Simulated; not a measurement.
# VO2Li, r2SCAN0: a self-consistent calculation at fixed positions

Program: an electronic-structure code (development build), plane waves with its own PAW datasets. The cell is strained, with displaced atoms. It was generated, and needn't be a real material.

## Input

Lengths are in Å, energies in eV and positions fractional. Keys for the starting density, mixing and convergence are left out.

```yaml
crystal:
  lattice:
    - [2.884607, 0.099283, 0.022637]
    - [-1.356322, 2.431376, -0.062633]
    - [-1.374354, 0.674523, 4.883488]
  atoms:
    - { symbol: V, position: [0.497495, 0.517119, 0.500569], spin: 2.0 }
    - { symbol: O, position: [0.245103, 0.753599, 0.734029], spin: 0.0 }
    - { symbol: O, position: [0.765336, 0.243336, 0.272299], spin: 0.0 }
    - { symbol: Li, position: [0.002251, 0.02109, 0.00257], spin: 0.0 }
kpoints:
  mp_grid: { grid: [7, 7, 4], shift: [0, 0, 0] }
magnetization:
  spin_polarized: true
scf:
  occupations: { method: fermi_dirac }
hamiltonian:
  pseudopotentials: { kind: paw }
  xc: r2scan0
basis:
  ecutwfc: 500
```

## Result

- Free energy: -4262.1626 eV per cell, -1065.5407 eV per atom (its zero depends on the PAW datasets)
- Energy extrapolated to zero smearing: -4262.1626 eV per cell
- Valence electrons: 28
- k-points at the start of the run: 99
- Spin: collinear
- Total spin moment of the cell: about 2.0 μB

Electrons near each atom are the smooth valence density's integral over a sphere (radii in Å: V 1.40, O 0.95, Li 1.40). The spheres may overlap, only waves up to 11 Å⁻¹ are summed, and the values aren't ionic charges. The spin moments are the program's own, from other spheres that don't overlap.

| Atom | Electrons | Spin moment, μB |
|---|---|---|
| V 1 | 13.00 | 1.48 |
| O 2 | 5.84 | 0.04 |
| O 3 | 5.85 | 0.04 |
| Li 4 | 3.38 | 0.00 |

Long-wave Fourier components of the smooth valence density, as its integral over the cell times exp(-iG·r), in electrons:

| h k l | d, Å | Re | Im |
|---|---|---|---|
| 0 0 1 | 4.908 | -9.54 | 0.03 |
| 1 0 0 | 2.527 | -4.97 | -0.15 |
| 0 1 0 | 2.458 | -5.04 | 0.53 |
| 0 0 2 | 2.454 | 1.24 | 0.20 |
| 1 0 -1 | 2.429 | 0.91 | 0.24 |
| 1 -1 -1 | 2.371 | -4.93 | -0.64 |
| 1 -1 0 | 2.321 | 0.94 | 1.34 |
| 0 1 1 | 2.316 | 0.92 | -0.92 |
| 1 0 1 | 2.100 | 14.0 | -0.31 |
| 0 1 -1 | 2.095 | 14.0 | -0.61 |
| 1 -1 -2 | 1.988 | 13.1 | 0.94 |
| 1 0 -2 | 1.941 | -3.06 | -0.10 |
| 1 -1 1 | 1.902 | -2.75 | -0.59 |
| 0 1 2 | 1.856 | -2.68 | 0.34 |

This state isn't known to be the ground state. A hybrid can settle in a wrong state on a partly filled d or f shell, so these values are doubtful.
